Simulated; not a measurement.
# Pr2Ir4, r2SCAN: a self-consistent calculation at fixed positions

Program: an electronic-structure code (development build), plane waves with its own PAW datasets. The cell is a slab in vacuum. It was generated, and needn't be a real material.

## Input

Lengths are in Å, energies in eV and positions fractional. Keys for the starting density, mixing and convergence are left out.

```yaml
crystal:
  lattice:
    - [5.82501, 0.0, 0.0]
    - [2.830195, -4.701495, 0.0]
    - [0.0, 0.0, 19.19186]
  atoms:
    - { symbol: Pr, position: [0.213212, 0.217635, 0.122311], spin: 2.0 }
    - { symbol: Pr, position: [0.53833, 0.466897, 0.182932], spin: 2.0 }
    - { symbol: Ir, position: [0.629398, 0.767586, 0.028442], spin: -1.0 }
    - { symbol: Ir, position: [0.856833, 0.850389, 0.164923], spin: -1.0 }
    - { symbol: Ir, position: [0.177879, 0.722631, 0.037565], spin: -1.0 }
    - { symbol: Ir, position: [0.660232, 0.188183, 0.049547], spin: -1.0 }
kpoints:
  mp_grid: { grid: [4, 4, 1], shift: [0.0, 0.5, 0.0] }
magnetization:
  spin_polarized: true
scf:
  occupations: { method: cold, width: 0.0705 }
hamiltonian:
  pseudopotentials: { kind: paw }
  xc: r2scan
basis:
  ecutwfc: 500
```

## Result

- Free energy: -61687.7166 eV per cell, -10281.2861 eV per atom (its zero depends on the PAW datasets)
- Energy extrapolated to zero smearing: -61687.7158 eV per cell
- Valence electrons: 94
- k-points at the start of the run: 8
- Spin: collinear
- Total spin moment of the cell: about 1.9 μB

Electrons near each atom are the smooth valence density's integral over a sphere (radii in Å: Pr 1.40, Ir 1.40). The spheres may overlap, only waves up to 11 Å⁻¹ are summed, and the values aren't ionic charges. The spin moments are the program's own, from other spheres that don't overlap.

| Atom | Electrons | Spin moment, μB |
|---|---|---|
| Pr 1 | 10.45 | 2.12 |
| Pr 2 | 10.47 | 2.21 |
| Ir 3 | 15.73 | -0.61 |
| Ir 4 | 15.75 | -0.76 |
| Ir 5 | 15.68 | -0.51 |
| Ir 6 | 15.94 | -0.46 |

Long-wave Fourier components of the smooth valence density, as the integral over the cell of the density times exp(-iG·r), in electrons:

| h k l | d, Å | Re | Im |
|---|---|---|---|
| 0 0 1 | 19.192 | 71.7 | -46.7 |
| 0 0 2 | 9.596 | 27.3 | -57.0 |
| 0 0 3 | 6.397 | 1.06 | -34.7 |
| 1 0 0 | 4.990 | -8.94 | 13.5 |
| 1 1 0 | 4.913 | 5.19 | 20.4 |
| 1 0 1 | 4.830 | -0.56 | 10.4 |
| 1 0 -1 | 4.830 | -15.9 | 7.20 |
| 0 0 4 | 4.798 | 5.00 | -13.1 |
| 1 1 1 | 4.760 | 16.0 | 11.8 |
| 1 1 -1 | 4.760 | -8.86 | 16.5 |
| 0 1 0 | 4.702 | 5.58 | 14.8 |
| 0 1 1 | 4.566 | 9.40 | 11.0 |
| 0 1 -1 | 4.566 | 2.18 | 14.4 |
| 1 0 2 | 4.428 | -0.80 | 2.47 |

This state isn't known to be the ground state. An open f shell has many self-consistent states, and a run often ends in a higher one.
